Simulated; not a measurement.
# PrO6C3H3, PBE: a self-consistent calculation at fixed positions

Program: an electronic-structure code (development build), plane waves with its own PAW datasets. The cell matches entry 7004548 of the Crystallography Open Database, at 0.981 times its volume per atom.

## Input

Lengths are in Å, energies in eV and positions fractional. Keys for the starting density, mixing and convergence are left out.

```yaml
crystal:
  lattice:
    - [5.2827, 3.049971, 1.351375]
    - [-5.2827, 3.049971, 1.351375]
    - [0.0, -6.099933, 1.351375]
  atoms:
    - { symbol: Pr, position: [0.4832, 0.4833, 0.4832] }
    - { symbol: O, position: [0.3673, 0.3673, 0.7706] }
    - { symbol: O, position: [0.7706, 0.3673, 0.3673] }
    - { symbol: O, position: [0.3673, 0.7706, 0.3673] }
    - { symbol: O, position: [0.0705, 0.0705, 0.8155] }
    - { symbol: O, position: [0.8155, 0.0705, 0.0705] }
    - { symbol: O, position: [0.0705, 0.8155, 0.0705] }
    - { symbol: C, position: [0.097, 0.0969, 0.6381] }
    - { symbol: C, position: [0.6381, 0.097, 0.0969] }
    - { symbol: C, position: [0.0969, 0.6381, 0.097] }
    - { symbol: H, position: [0.869762, 0.869892, 0.352043] }
    - { symbol: H, position: [0.352043, 0.869763, 0.869892] }
    - { symbol: H, position: [0.869892, 0.352043, 0.869763] }
kpoints:
  mp_grid: { grid: [5, 5, 5], shift: [0.0, 0.0, 0.0] }
magnetization:
  spin_polarized: false
scf:
  occupations: { method: fermi_dirac }
  lower_state_search: "off"
hamiltonian:
  pseudopotentials: { kind: paw }
  xc: pbe
basis:
  ecutwfc: 420
```

## Result

- Free energy: -11142.3243 eV per cell, -857.1019 eV per atom (its zero depends on the PAW datasets)
- Energy extrapolated to zero smearing: -11142.0628 eV per cell
- Valence electrons: 64
- k-points at the start of the run: 63
- Spin: not polarised

Electrons near each atom are the smooth valence density's integral over a sphere (radii in Å: Pr 1.40, O 0.95, C 1.06, H 0.66). The spheres may overlap, only waves up to 11 Å⁻¹ are summed, and the values aren't ionic charges.

| Atom | Electrons |
|---|---|
| Pr 1 | 10.30 |
| O 2 | 6.00 |
| O 3 | 6.00 |
| O 4 | 6.00 |
| O 5 | 6.00 |
| O 6 | 6.00 |
| O 7 | 6.00 |
| C 8 | 5.73 |
| C 9 | 5.73 |
| C 10 | 5.73 |
| H 11 | 0.92 |
| H 12 | 0.92 |
| H 13 | 0.92 |

Long-wave Fourier components of the smooth valence density, as its integral over the cell times exp(-iG·r), in electrons:

| h k l | d, Å | Re | Im |
|---|---|---|---|
| 1 -1 0 | 5.283 | 7.26 | 0.00 |
| 0 1 -1 | 5.283 | 7.26 | -0.01 |
| 1 0 -1 | 5.283 | 7.26 | 0.00 |
| 0 1 0 | 3.707 | 0.90 | -3.35 |
| 1 0 0 | 3.707 | 0.90 | -3.35 |
| 0 0 1 | 3.707 | 0.90 | -3.35 |
| 1 -2 1 | 3.050 | -7.94 | 1.66 |
| 2 -1 -1 | 3.050 | -7.94 | -1.65 |
| 1 1 -2 | 3.050 | -7.94 | 1.65 |
| 1 1 -1 | 3.034 | -4.74 | 15.9 |
| 1 -1 1 | 3.034 | -4.74 | 15.9 |
| 1 -1 -1 | 3.034 | -4.74 | -15.9 |
| 2 -2 0 | 2.641 | 14.3 | 0.01 |
| 0 2 -2 | 2.641 | 14.3 | -0.01 |

This state isn't known to be the ground state.
